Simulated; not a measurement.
# B2Rb2Se8, r2SCAN: a self-consistent calculation at fixed positions

Program: an electronic-structure code (development build), plane waves with its own PAW datasets. The cell is a known structure type with other elements put in, at an estimated volume. It was generated, and needn't be a real material.

## Input

Lengths are in Å, energies in eV and positions fractional. Keys for the starting density, mixing and convergence are left out.

```yaml
crystal:
  lattice:
    - [6.28633, 0.0, 0.0]
    - [0.0, 6.28633, 0.0]
    - [0.0, 0.0, 8.230387]
  atoms:
    - { symbol: B, position: [0.25, 0.25, 0.5] }
    - { symbol: B, position: [0.75, 0.75, 0.5] }
    - { symbol: Rb, position: [0.25, 0.25, 0.0] }
    - { symbol: Rb, position: [0.75, 0.75, 0.0] }
    - { symbol: Se, position: [0.60807, 0.10807, 0.2934] }
    - { symbol: Se, position: [0.39193, 0.60807, 0.2934] }
    - { symbol: Se, position: [0.89193, 0.39193, 0.2934] }
    - { symbol: Se, position: [0.10807, 0.89193, 0.2934] }
    - { symbol: Se, position: [0.60807, 0.39193, 0.7066] }
    - { symbol: Se, position: [0.39193, 0.89193, 0.7066] }
    - { symbol: Se, position: [0.89193, 0.10807, 0.7066] }
    - { symbol: Se, position: [0.10807, 0.60807, 0.7066] }
kpoints:
  mp_grid: { grid: [3, 3, 3], shift: [0.0, 0.0, 0.0] }
magnetization:
  spin_polarized: false
scf:
  occupations: { method: fermi_dirac }
  lower_state_search: "off"
hamiltonian:
  pseudopotentials: { kind: paw }
  xc: r2scan
basis:
  ecutwfc: 500
```

## Result

- Free energy: -50688.9503 eV per cell, -4224.0792 eV per atom (its zero depends on the PAW datasets)
- Energy extrapolated to zero smearing: -50688.8182 eV per cell
- Valence electrons: 152
- k-points at the start of the run: 6
- Spin: not polarised

Electrons near each atom are the smooth valence density's integral over a sphere (radii in Å: B 1.15, Rb 1.40, Se 1.40). The spheres may overlap, only waves up to 11 Å⁻¹ are summed, and the values aren't ionic charges.

| Atom | Electrons |
|---|---|
| B 1 | 1.86 |
| B 2 | 1.86 |
| Rb 3 | 7.46 |
| Rb 4 | 7.46 |
| Se 5 | 14.75 |
| Se 6 | 14.75 |
| Se 7 | 14.75 |
| Se 8 | 14.75 |
| Se 9 | 14.75 |
| Se 10 | 14.75 |
| Se 11 | 14.75 |
| Se 12 | 14.75 |

Long-wave Fourier components of the smooth valence density, as its integral over the cell times exp(-iG·r), in electrons:

| h k l | d, Å | Re | Im |
|---|---|---|---|
| 0 0 1 | 8.230 | -22.0 | 0.00 |
| 1 1 0 | 4.445 | 25.6 | 0.00 |
| 1 -1 0 | 4.445 | -25.6 | 0.00 |
| 0 0 2 | 4.115 | -72.2 | 0.00 |
| 1 1 1 | 3.911 | -18.2 | 0.00 |
| 1 1 -1 | 3.911 | -18.2 | 0.00 |
| 1 -1 1 | 3.911 | 18.2 | 0.00 |
| 1 -1 -1 | 3.911 | 18.2 | 0.00 |
| 0 2 0 | 3.143 | 7.60 | 0.00 |
| 2 0 0 | 3.143 | 7.60 | 0.00 |
| 1 1 2 | 3.020 | -39.8 | 0.00 |
| 1 1 -2 | 3.020 | -39.8 | 0.00 |
| 1 -1 2 | 3.020 | 39.8 | 0.00 |
| 1 -1 -2 | 3.020 | 39.8 | 0.00 |

This state isn't known to be the ground state.
